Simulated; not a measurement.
# EuCo2As3Al3, r2SCAN: a self-consistent calculation at fixed positions

Program: an electronic-structure code (development build), plane waves with its own PAW datasets. The cell is a stack of two films. It was generated, and needn't be a real material.

## Input

Lengths are in Å, energies in eV and positions fractional. Keys for the starting density, mixing and convergence are left out.

```yaml
crystal:
  lattice:
    - [3.821904, -0.127564, -0.04289]
    - [-0.127564, 3.79069, -0.056761]
    - [-0.116278, -0.153881, 10.378287]
  atoms:
    - { symbol: Eu, position: [0.277255, 0.745559, 0.09036] }
    - { symbol: Co, position: [0.201204, 0.302947, 0.346274] }
    - { symbol: Co, position: [0.702942, 0.765646, 0.370611] }
    - { symbol: As, position: [0.658698, 0.311635, 0.204223] }
    - { symbol: As, position: [0.210754, 0.72904, 0.463086] }
    - { symbol: As, position: [0.449931, 0.109338, 0.8571] }
    - { symbol: Al, position: [0.964909, 0.479482, 0.872347] }
    - { symbol: Al, position: [0.462756, 0.615969, 0.655021] }
    - { symbol: Al, position: [0.00264, 0.046587, 0.638548] }
kpoints:
  mp_grid: { grid: [5, 5, 2], shift: [0.5, 0.5, 0.0] }
magnetization:
  spin_polarized: false
scf:
  occupations: { method: fermi_dirac, width: 0.1475 }
hamiltonian:
  pseudopotentials: { kind: paw }
  xc: r2scan
basis:
  ecutwfc: 500
```

## Result

- Free energy: -35249.1403 eV per cell, -3916.5711 eV per atom (its zero depends on the PAW datasets)
- Energy extrapolated to zero smearing: -35248.8362 eV per cell
- Valence electrons: 105
- k-points at the start of the run: 26
- Spin: not polarised

Electrons near each atom are the smooth valence density's integral over a sphere (radii in Å: Eu 1.40, Co 1.39, As 1.40, Al 1.40). The spheres may overlap, only waves up to 11 Å⁻¹ are summed, and the values aren't ionic charges.

| Atom | Electrons |
|---|---|
| Eu 1 | 14.99 |
| Co 2 | 17.32 |
| Co 3 | 17.21 |
| As 4 | 14.48 |
| As 5 | 15.36 |
| As 6 | 14.35 |
| Al 7 | 2.33 |
| Al 8 | 2.37 |
| Al 9 | 2.29 |

Long-wave Fourier components of the smooth valence density, as its integral over the cell times exp(-iG·r), in electrons:

| h k l | d, Å | Re | Im |
|---|---|---|---|
| 0 0 1 | 10.373 | -9.57 | -34.0 |
| 0 0 2 | 5.186 | -3.61 | 26.9 |
| 1 0 0 | 3.815 | -15.2 | -16.4 |
| 0 1 0 | 3.783 | -1.39 | 5.95 |
| 1 0 -1 | 3.608 | -13.9 | 2.45 |
| 0 1 -1 | 3.590 | 3.03 | -24.7 |
| 1 0 1 | 3.553 | -9.46 | -1.41 |
| 0 1 1 | 3.519 | 9.20 | 2.46 |
| 0 0 3 | 3.458 | -3.71 | -16.6 |
| 1 0 -2 | 3.109 | 4.98 | -12.5 |
| 0 1 -2 | 3.102 | -2.86 | 20.2 |
| 1 0 2 | 3.038 | 9.66 | -19.1 |
| 0 1 2 | 3.012 | 5.93 | 31.9 |
| 1 -1 0 | 2.782 | -7.91 | -3.07 |

This state isn't known to be the ground state.
